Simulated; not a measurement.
# Mg8O8, PBE +U: a self-consistent calculation at fixed positions

Program: an electronic-structure code (development build), plane waves with its own PAW datasets. The cell is a crystal's, with a point defect. It was generated, and needn't be a real material.

## Input

Lengths are in Å, energies in eV and positions fractional. Keys for the starting density, mixing and convergence are left out.

```yaml
crystal:
  lattice:
    - [0.0, 4.25677878, 4.25677878]
    - [4.25677878, 0.0, 4.25677878]
    - [4.25677878, 4.25677878, 0.0]
  atoms:
    - { symbol: Mg, position: [0.0, 0.0, 0.0] }
    - { symbol: Mg, position: [0.008215055, 0.008215055, 0.491784945] }
    - { symbol: Mg, position: [0.008215055, 0.491784945, 0.008215055] }
    - { symbol: Mg, position: [0.008215055, 0.491784945, 0.491784945] }
    - { symbol: Mg, position: [0.491784945, 0.008215055, 0.008215055] }
    - { symbol: Mg, position: [0.491784945, 0.008215055, 0.491784945] }
    - { symbol: Mg, position: [0.491784945, 0.491784945, 0.008215055] }
    - { symbol: Mg, position: [0.5, 0.5, 0.5] }
    - { symbol: O, position: [0.25, 0.25, 0.25] }
    - { symbol: O, position: [0.25, 0.25, 0.75] }
    - { symbol: O, position: [0.25, 0.75, 0.25] }
    - { symbol: O, position: [0.25, 0.75, 0.75] }
    - { symbol: O, position: [0.75, 0.25, 0.25] }
    - { symbol: O, position: [0.75, 0.25, 0.75] }
    - { symbol: O, position: [0.75, 0.75, 0.25] }
    - { symbol: O, position: [0.75, 0.75, 0.75], spin: 1.0 }
kpoints:
  mp_grid: { grid: [4, 4, 4], shift: [0.0, 0.0, 0.0] }
magnetization:
  spin_polarized: true
scf:
  occupations: { method: fermi_dirac }
hamiltonian:
  pseudopotentials: { kind: paw }
  xc: pbe
  hubbard:
    projectors: all-electron-ortho-atomic
    sites: [{ species: O, l: p, u_eff: 6.95 }]
basis:
  ecutwfc: 420
total_charge: 1
```

## Result

- Free energy: -19948.0189 eV per cell, -1246.7512 eV per atom (its zero depends on the PAW datasets)
- Energy extrapolated to zero smearing: -19948.0189 eV per cell
- Valence electrons: 127
- k-points at the start of the run: 36 (the crystal's symmetry wasn't imposed)
- Spin: collinear
- Total spin moment of the cell: about 1.0 μB

Electrons near each atom are the smooth valence density's integral over a sphere (radii in Å: Mg 1.40, O 0.95). The spheres may overlap, only waves up to 11 Å⁻¹ are summed, and the values aren't ionic charges. The spin moments are the program's own, from other spheres that don't overlap.

| Atom | Electrons | Spin moment, μB |
|---|---|---|
| Mg 1 | 9.52 | 0.00 |
| Mg 2 | 9.53 | 0.00 |
| Mg 3 | 9.49 | 0.00 |
| Mg 4 | 9.53 | 0.00 |
| Mg 5 | 9.53 | 0.00 |
| Mg 6 | 9.49 | 0.00 |
| Mg 7 | 9.53 | 0.00 |
| Mg 8 | 9.52 | 0.00 |
| O 9 | 5.89 | 0.00 |
| O 10 | 5.83 | 0.02 |
| O 11 | 5.83 | 0.00 |
| O 12 | 5.83 | 0.02 |
| O 13 | 5.83 | 0.02 |
| O 14 | 5.83 | 0.00 |
| O 15 | 5.83 | 0.02 |
| O 16 | 5.53 | 0.80 |

Long-wave Fourier components of the smooth valence density, as its integral over the cell times exp(-iG·r), in electrons:

| h k l | d, Å | Re | Im |
|---|---|---|---|
| 0 0 1 | 4.915 | 0.00 | -2.94 |
| 0 1 0 | 4.915 | 0.00 | -2.94 |
| 1 0 0 | 4.915 | 0.00 | -2.94 |
| 1 1 1 | 4.915 | 0.00 | 2.94 |
| 0 1 1 | 4.257 | 0.38 | 0.00 |
| 1 0 1 | 4.257 | 0.18 | 0.00 |
| 1 1 0 | 4.257 | 0.38 | 0.00 |
| 0 1 -1 | 3.010 | -0.06 | 0.00 |
| 1 0 -1 | 3.010 | -0.18 | 0.00 |
| 1 1 2 | 3.010 | -0.06 | 0.00 |
| 1 2 1 | 3.010 | -0.18 | 0.00 |
| 1 -1 0 | 3.010 | -0.06 | 0.00 |
| 2 1 1 | 3.010 | -0.06 | 0.00 |
| 0 1 2 | 2.567 | 0.00 | -0.38 |

This state isn't known to be the ground state.
